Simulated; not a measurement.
# Co2F4, r2SCAN: a self-consistent calculation at fixed positions

Program: an electronic-structure code (development build), plane waves with its own PAW datasets. The cell is a known structure type with other elements put in, at an estimated volume. It was generated, and needn't be a real material.

## Input

Lengths are in Å, energies in eV and positions fractional. Keys for the starting density, mixing and convergence are left out.

```yaml
crystal:
  lattice:
    - [4.78111654, 0.0, 0.0]
    - [0.0, 4.78111654, 0.0]
    - [0.0, 0.0, 3.14287497]
  atoms:
    - { symbol: Co, position: [0.0, 0.0, 0.0], spin: 3.0 }
    - { symbol: Co, position: [0.5, 0.5, 0.5], spin: -3.0 }
    - { symbol: F, position: [0.304, 0.304, 0.0] }
    - { symbol: F, position: [0.696, 0.696, 0.0] }
    - { symbol: F, position: [0.804, 0.196, 0.5] }
    - { symbol: F, position: [0.196, 0.804, 0.5] }
kpoints:
  mp_grid: { grid: [4, 4, 6], shift: [0.5, 0.5, 0.5] }
magnetization:
  spin_polarized: true
scf:
  occupations: { method: fermi_dirac, width: 0.05 }
hamiltonian:
  pseudopotentials: { kind: paw }
  xc: r2scan
basis:
  ecutwfc: 500
```

## Result

- Free energy: -13503.9583 eV per cell, -2250.6597 eV per atom (its zero depends on the PAW datasets)
- Energy extrapolated to zero smearing: -13503.9583 eV per cell
- Valence electrons: 62
- k-points at the start of the run: 18
- Spin: collinear
- Total spin moment of the cell: about 0.0 μB

Electrons near each atom are the smooth valence density's integral over a sphere (radii in Å: Co 1.39, F 0.96). The spheres may overlap, only waves up to 11 Å⁻¹ are summed, and the values aren't ionic charges. The spin moments are the program's own, from other spheres that don't overlap.

| Atom | Electrons | Spin moment, μB |
|---|---|---|
| Co 1 | 16.33 | 2.62 |
| Co 2 | 16.33 | -2.62 |
| F 3 | 6.77 | -0.03 |
| F 4 | 6.77 | -0.03 |
| F 5 | 6.77 | 0.03 |
| F 6 | 6.77 | 0.03 |

Long-wave Fourier components of the smooth valence density, as its integral over the cell times exp(-iG·r), in electrons:

| h k l | d, Å | Re | Im |
|---|---|---|---|
| 1 1 0 | 3.381 | 28.7 | 0.00 |
| 1 -1 0 | 3.381 | 28.7 | 0.00 |
| 0 1 1 | 2.626 | 16.4 | 0.00 |
| 0 1 -1 | 2.626 | 16.4 | 0.00 |
| 1 0 1 | 2.626 | 16.4 | 0.00 |
| 1 0 -1 | 2.626 | 16.4 | 0.00 |
| 0 2 0 | 2.391 | 7.26 | 0.00 |
| 2 0 0 | 2.391 | 7.26 | 0.00 |
| 1 1 1 | 2.302 | -16.3 | 0.00 |
| 1 1 -1 | 2.302 | -16.3 | 0.00 |
| 1 -1 1 | 2.302 | 16.3 | 0.00 |
| 1 -1 -1 | 2.302 | 16.3 | 0.00 |
| 1 2 0 | 2.138 | 10.2 | 0.00 |
| 1 -2 0 | 2.138 | -10.2 | 0.00 |

This state isn't known to be the ground state.
